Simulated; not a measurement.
# SrFeZn2, PBE: a self-consistent calculation at fixed positions

Program: an electronic-structure code (development build), plane waves with its own PAW datasets. The cell is a known structure type with other elements put in, then strained and with its atoms displaced. It was generated, and needn't be a real material.

## Input

Lengths are in Å, energies in eV and positions fractional. Keys for the starting density, mixing and convergence are left out.

```yaml
crystal:
  lattice:
    - [4.295077, 0.024707, -0.165398]
    - [0.024707, 4.40438, 0.097699]
    - [-0.144003, 0.085061, 3.692393]
  atoms:
    - { symbol: Sr, position: [0.494644, 0.500506, 0.519911] }
    - { symbol: Fe, position: [0.027601, 0.985032, 0.026161] }
    - { symbol: Zn, position: [0.498235, 0.996975, 0.994477] }
    - { symbol: Zn, position: [0.998419, 0.495388, 0.00447] }
kpoints:
  mp_grid: { grid: [4, 4, 5], shift: [0.5, 0.5, 0.0] }
magnetization:
  spin_polarized: false
scf:
  occupations: { method: fermi_dirac }
  lower_state_search: "off"
hamiltonian:
  pseudopotentials: { kind: paw }
  xc: pbe
basis:
  ecutwfc: 420
```

## Result

- Free energy: -14659.2608 eV per cell, -3664.8152 eV per atom (its zero depends on the PAW datasets)
- Energy extrapolated to zero smearing: -14659.1987 eV per cell
- Valence electrons: 50
- k-points at the start of the run: 40
- Spin: not polarised

Electrons near each atom are the smooth valence density's integral over a sphere (radii in Å: Sr 1.40, Fe 1.40, Zn 1.40). The spheres may overlap, only waves up to 11 Å⁻¹ are summed, and the values aren't ionic charges.

| Atom | Electrons |
|---|---|
| Sr 1 | 8.27 |
| Fe 2 | 16.16 |
| Zn 3 | 11.93 |
| Zn 4 | 11.79 |

Long-wave Fourier components of the smooth valence density, as its integral over the cell times exp(-iG·r), in electrons:

| h k l | d, Å | Re | Im |
|---|---|---|---|
| 0 1 0 | 4.401 | 6.93 | 1.21 |
| 1 0 0 | 4.285 | 6.79 | -2.58 |
| 0 0 1 | 3.681 | 25.5 | -1.27 |
| 1 1 0 | 3.092 | -0.69 | -1.38 |
| 1 -1 0 | 3.049 | -1.12 | -2.68 |
| 1 0 -1 | 2.906 | 15.7 | 1.06 |
| 0 1 1 | 2.890 | 15.6 | -0.88 |
| 0 1 -1 | 2.762 | 14.7 | 2.69 |
| 1 0 1 | 2.691 | 14.1 | -4.41 |
| 1 -1 -1 | 2.455 | -8.35 | -1.39 |
| 1 1 -1 | 2.396 | -8.12 | -0.17 |
| 1 1 1 | 2.340 | -8.20 | -2.56 |
| 1 -1 1 | 2.254 | -8.46 | -3.50 |
| 0 2 0 | 2.200 | 25.4 | 2.33 |

This state isn't known to be the ground state.
